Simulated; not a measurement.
# AgHg2Ti, PBE: a self-consistent calculation at fixed positions

Program: an electronic-structure code (development build), plane waves with its own PAW datasets. The cell is strained, with displaced atoms. It was generated, and needn't be a real material.

## Input

Lengths are in Å, energies in eV and positions fractional. Keys for the starting density, mixing and convergence are left out.

```yaml
crystal:
  lattice:
    - [4.061465, -0.153437, -0.132617]
    - [-0.153437, 3.983711, -0.035641]
    - [-0.12974, -0.034868, 4.079426]
  atoms:
    - { symbol: Ag, position: [0.019439, 0.987602, 0.992862] }
    - { symbol: Hg, position: [0.966729, 0.51415, 0.508188] }
    - { symbol: Hg, position: [0.512466, 0.985063, 0.496556] }
    - { symbol: Ti, position: [0.494385, 0.483075, 0.993366] }
kpoints:
  mp_grid: { grid: [5, 5, 5], shift: [0.0, 0.5, 0.5] }
magnetization:
  spin_polarized: false
scf:
  occupations: { method: fermi_dirac }
  lower_state_search: "off"
hamiltonian:
  pseudopotentials: { kind: paw }
  xc: pbe
basis:
  ecutwfc: 420
```

## Result

- Free energy: -37715.4784 eV per cell, -9428.8696 eV per atom (its zero depends on the PAW datasets)
- Energy extrapolated to zero smearing: -37715.4056 eV per cell
- Valence electrons: 71
- k-points at the start of the run: 63
- Spin: not polarised

Electrons near each atom are the smooth valence density's integral over a sphere (radii in Å: Ag 1.40, Hg 1.40, Ti 1.40). The spheres may overlap, only waves up to 11 Å⁻¹ are summed, and the values aren't ionic charges.

| Atom | Electrons |
|---|---|
| Ag 1 | 18.36 |
| Hg 2 | 18.95 |
| Hg 3 | 18.95 |
| Ti 4 | 10.92 |

Long-wave Fourier components of the smooth valence density, as its integral over the cell times exp(-iG·r), in electrons:

| h k l | d, Å | Re | Im |
|---|---|---|---|
| 0 0 1 | 4.072 | -6.57 | 1.50 |
| 1 0 0 | 4.046 | 5.71 | 2.20 |
| 0 1 0 | 3.974 | 6.07 | 2.97 |
| 1 0 -1 | 2.969 | 5.49 | -6.46 |
| 1 -1 0 | 2.951 | -4.54 | -4.51 |
| 0 1 -1 | 2.875 | 5.24 | -1.36 |
| 0 1 1 | 2.815 | 5.08 | -2.55 |
| 1 0 1 | 2.781 | 5.21 | -3.94 |
| 1 1 0 | 2.732 | -4.52 | -1.14 |
| 1 -1 -1 | 2.427 | 35.5 | -1.70 |
| 1 -1 1 | 2.354 | 34.9 | -0.83 |
| 1 1 -1 | 2.333 | 34.8 | 1.26 |
| 1 1 1 | 2.209 | 32.6 | 1.94 |
| 0 0 2 | 2.036 | 29.2 | 0.70 |

This state isn't known to be the ground state.
